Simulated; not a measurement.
# SnMnPd2, PBE: a self-consistent calculation at fixed positions

Program: an electronic-structure code (development build), plane waves with its own PAW datasets. The cell is a slab in vacuum. It was generated, and needn't be a real material.

## Input

Lengths are in Å, energies in eV and positions fractional. Keys for the starting density, mixing and convergence are left out.

```yaml
crystal:
  lattice:
    - [4.671134, 0.0, 0.0]
    - [-0.09024, 4.437006, 0.0]
    - [0.0, 0.0, 13.093113]
  atoms:
    - { symbol: Sn, position: [0.355893, 0.661227, 0.057696] }
    - { symbol: Mn, position: [0.857254, 0.129388, 0.057106] }
    - { symbol: Pd, position: [0.871626, 0.610438, 0.185191] }
    - { symbol: Pd, position: [0.371752, 0.164368, 0.181404] }
kpoints:
  mp_grid: { grid: [4, 4, 1], shift: [0.5, 0.5, 0.0] }
magnetization:
  spin_polarized: false
scf:
  occupations: { method: fermi_dirac }
  lower_state_search: "off"
hamiltonian:
  pseudopotentials: { kind: paw }
  xc: pbe
basis:
  ecutwfc: 420
```

## Result

- Free energy: -23864.2065 eV per cell, -5966.0516 eV per atom (its zero depends on the PAW datasets)
- Energy extrapolated to zero smearing: -23864.0069 eV per cell
- Valence electrons: 65
- k-points at the start of the run: 8
- Spin: not polarised

Electrons near each atom are the smooth valence density's integral over a sphere (radii in Å: Sn 1.40, Mn 1.40, Pd 1.40). The spheres may overlap, only waves up to 11 Å⁻¹ are summed, and the values aren't ionic charges.

| Atom | Electrons |
|---|---|
| Sn 1 | 12.14 |
| Mn 2 | 13.92 |
| Pd 3 | 17.05 |
| Pd 4 | 17.09 |

Long-wave Fourier components of the smooth valence density, as its integral over the cell times exp(-iG·r), in electrons:

| h k l | d, Å | Re | Im |
|---|---|---|---|
| 0 0 1 | 13.093 | 40.6 | -42.0 |
| 0 0 2 | 6.547 | -2.38 | -41.4 |
| 1 0 0 | 4.670 | 1.16 | 1.33 |
| 0 1 0 | 4.437 | -0.81 | -3.22 |
| 1 0 1 | 4.399 | 1.53 | 0.53 |
| 1 0 -1 | 4.399 | 0.30 | 1.60 |
| 0 0 3 | 4.364 | -17.0 | -11.4 |
| 0 1 1 | 4.202 | -1.38 | 0.77 |
| 0 1 -1 | 4.202 | 4.26 | -3.98 |
| 1 0 2 | 3.802 | 1.38 | 0.18 |
| 1 0 -2 | 3.802 | -0.09 | 1.38 |
| 0 1 2 | 3.673 | 2.01 | 1.70 |
| 0 1 -2 | 3.673 | 7.52 | 1.04 |
| 0 0 4 | 3.273 | -0.45 | 5.19 |

This state isn't known to be the ground state.
